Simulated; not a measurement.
# Tl4Zr2S6, a composed functional: a self-consistent calculation at fixed positions

Program: an electronic-structure code (development build), plane waves with its own PAW datasets. The cell is strained, with displaced atoms. It was generated, and needn't be a real material.

## Input

Lengths are in Å, energies in eV and positions fractional. Keys for the starting density, mixing and convergence are left out.

```yaml
crystal:
  lattice:
    - [7.900563, -0.013028, 0.01127]
    - [-0.006197, 3.75995, 0.000602]
    - [-1.319874, 0.003828, 10.180466]
  atoms:
    - { symbol: Tl, position: [0.035714, 0.252644, 0.634955] }
    - { symbol: Tl, position: [0.942215, 0.722204, 0.333645] }
    - { symbol: Tl, position: [0.749224, 0.277681, 0.997556] }
    - { symbol: Tl, position: [0.222373, 0.760644, 0.98274] }
    - { symbol: Zr, position: [0.408287, 0.244746, 0.326113] }
    - { symbol: Zr, position: [0.580513, 0.752023, 0.655898] }
    - { symbol: S, position: [0.145617, 0.20798, 0.191682] }
    - { symbol: S, position: [0.843385, 0.740981, 0.800983] }
    - { symbol: S, position: [0.455699, 0.208871, 0.78889] }
    - { symbol: S, position: [0.543137, 0.795241, 0.231867] }
    - { symbol: S, position: [0.697661, 0.271104, 0.520697] }
    - { symbol: S, position: [0.296706, 0.730908, 0.492185] }
kpoints:
  mp_grid: { grid: [3, 5, 2], shift: [0.5, 0.0, 0.5] }
magnetization:
  spin_polarized: false
scf:
  occupations: { method: fermi_dirac, width: 0.0289 }
  lower_state_search: "off"
hamiltonian:
  pseudopotentials: { kind: paw }
  xc: { exchange: r2scan, correlation: pbesol }
basis:
  ecutwfc: 500
```

## Result

- Free energy: -59761.2764 eV per cell, -4980.1064 eV per atom (its zero depends on the PAW datasets)
- Energy extrapolated to zero smearing: -59761.2764 eV per cell
- Valence electrons: 112
- k-points at the start of the run: 15
- Spin: not polarised

Electrons near each atom are the smooth valence density's integral over a sphere (radii in Å: Tl 1.40, Zr 1.40, S 1.32). The spheres may overlap, only waves up to 11 Å⁻¹ are summed, and the values aren't ionic charges.

| Atom | Electrons |
|---|---|
| Tl 1 | 11.19 |
| Tl 2 | 11.18 |
| Tl 3 | 11.18 |
| Tl 4 | 11.16 |
| Zr 5 | 10.08 |
| Zr 6 | 9.97 |
| S 7 | 5.46 |
| S 8 | 5.44 |
| S 9 | 5.40 |
| S 10 | 5.54 |
| S 11 | 5.50 |
| S 12 | 5.42 |

Long-wave Fourier components of the smooth valence density, as the integral over the cell of the density times exp(-iG·r), in electrons:

| h k l | d, Å | Re | Im |
|---|---|---|---|
| 0 0 1 | 10.182 | -6.59 | -0.07 |
| 1 0 0 | 7.836 | -1.29 | 1.19 |
| 1 0 -1 | 6.631 | 10.1 | 0.25 |
| 1 0 1 | 5.861 | -6.73 | -1.14 |
| 0 0 2 | 5.091 | -1.59 | 0.34 |
| 1 0 -2 | 4.541 | 2.07 | 0.70 |
| 1 0 2 | 4.041 | 5.46 | -1.61 |
| 2 0 0 | 3.918 | 2.14 | -0.86 |
| 2 0 -1 | 3.823 | -31.2 | -1.75 |
| 0 1 0 | 3.760 | -0.34 | 0.05 |
| 0 1 1 | 3.527 | 2.33 | 0.01 |
| 0 1 -1 | 3.527 | 0.06 | 0.32 |
| 2 0 1 | 3.510 | -12.1 | -3.43 |
| 1 -1 0 | 3.394 | -5.98 | -3.95 |

This state isn't known to be the ground state.
